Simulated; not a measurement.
# CB2TbOs2, r2SCAN +U: a self-consistent calculation at fixed positions

Program: an electronic-structure code (development build), plane waves with its own PAW datasets. The cell is a slab in vacuum. It was generated, and needn't be a real material.

## Input

Lengths are in Å, energies in eV and positions fractional. Keys for the starting density, mixing and convergence are left out.

```yaml
crystal:
  lattice:
    - [3.718141, 0.0, 0.0]
    - [0.035131, -3.737746, 0.0]
    - [0.0, 0.0, 21.22327]
  atoms:
    - { symbol: C, position: [0.181986, 0.212329, 0.48029511] }
    - { symbol: B, position: [0.199126, 0.182644, 0.40050379] }
    - { symbol: B, position: [0.183276, 0.177068, 0.5492905] }
    - { symbol: Tb, position: [0.688423, 0.717653, 0.47747871], spin: 6.0 }
    - { symbol: Os, position: [0.701831, 0.196136, 0.59904157], spin: 2.0 }
    - { symbol: Os, position: [0.190395, 0.64755, 0.59949621], spin: 2.0 }
kpoints:
  mp_grid: { grid: [5, 5, 1], shift: [0.0, 0.0, 0.0] }
magnetization:
  spin_polarized: true
scf:
  occupations: { method: methfessel_paxton, width: 0.0835 }
hamiltonian:
  pseudopotentials: { kind: paw }
  xc: r2scan
  hubbard:
    projectors: all-electron-ortho-atomic
    sites: [{ species: Tb, l: f, u_eff: 3.31 }]
efield:
  axis: 3
  dipole_correction: true
basis:
  ecutwfc: 500
```

## Result

- Free energy: -33311.4843 eV per cell, -5551.9140 eV per atom (its zero depends on the PAW datasets)
- Energy extrapolated to zero smearing: -33311.4843 eV per cell
- Valence electrons: 61
- k-points at the start of the run: 13
- Spin: collinear
- Total spin moment of the cell: about 5.8 μB

Electrons near each atom are the smooth valence density's integral over a sphere (radii in Å: C 1.06, B 1.15, Tb 1.40, Os 1.40). The spheres may overlap, only waves up to 11 Å⁻¹ are summed, and the values aren't ionic charges. The spin moments are the program's own, from other spheres that don't overlap.

| Atom | Electrons | Spin moment, μB |
|---|---|---|
| C 1 | 4.08 | -0.02 |
| B 2 | 2.37 | 0.05 |
| B 3 | 3.84 | 0.00 |
| Tb 4 | 16.64 | 6.00 |
| Os 5 | 15.09 | -0.15 |
| Os 6 | 15.08 | -0.11 |

Eigenvalues of the Hubbard occupation matrices (spin up; spin down):

- Tb 4 4f: 1.00 1.00 1.00 1.00 1.00 1.00 1.00; 0.00 0.01 0.01 0.01 0.01 0.02 1.00

Long-wave Fourier components of the smooth valence density, as its integral over the cell times exp(-iG·r), in electrons:

| h k l | d, Å | Re | Im |
|---|---|---|---|
| 0 0 1 | 21.223 | -53.3 | 14.5 |
| 0 0 2 | 10.612 | 33.8 | -21.9 |
| 0 0 3 | 7.074 | -11.1 | 18.8 |
| 0 0 4 | 5.306 | -5.75 | -6.93 |
| 0 0 5 | 4.245 | 12.1 | -8.23 |
| 0 1 0 | 3.738 | -3.39 | 5.32 |
| 1 0 0 | 3.718 | -1.75 | 6.54 |
| 0 1 1 | 3.681 | 4.86 | -7.50 |
| 0 1 -1 | 3.681 | 1.09 | -4.22 |
| 1 0 1 | 3.662 | 2.73 | -5.88 |
| 1 0 -1 | 3.662 | 1.25 | -7.66 |
| 0 0 6 | 3.537 | -8.50 | 20.7 |
| 0 1 2 | 3.525 | -5.58 | 9.55 |
| 0 1 -2 | 3.525 | 1.77 | 4.78 |

This state isn't known to be the ground state. An open f shell has many self-consistent states, and a run often ends in a higher one.
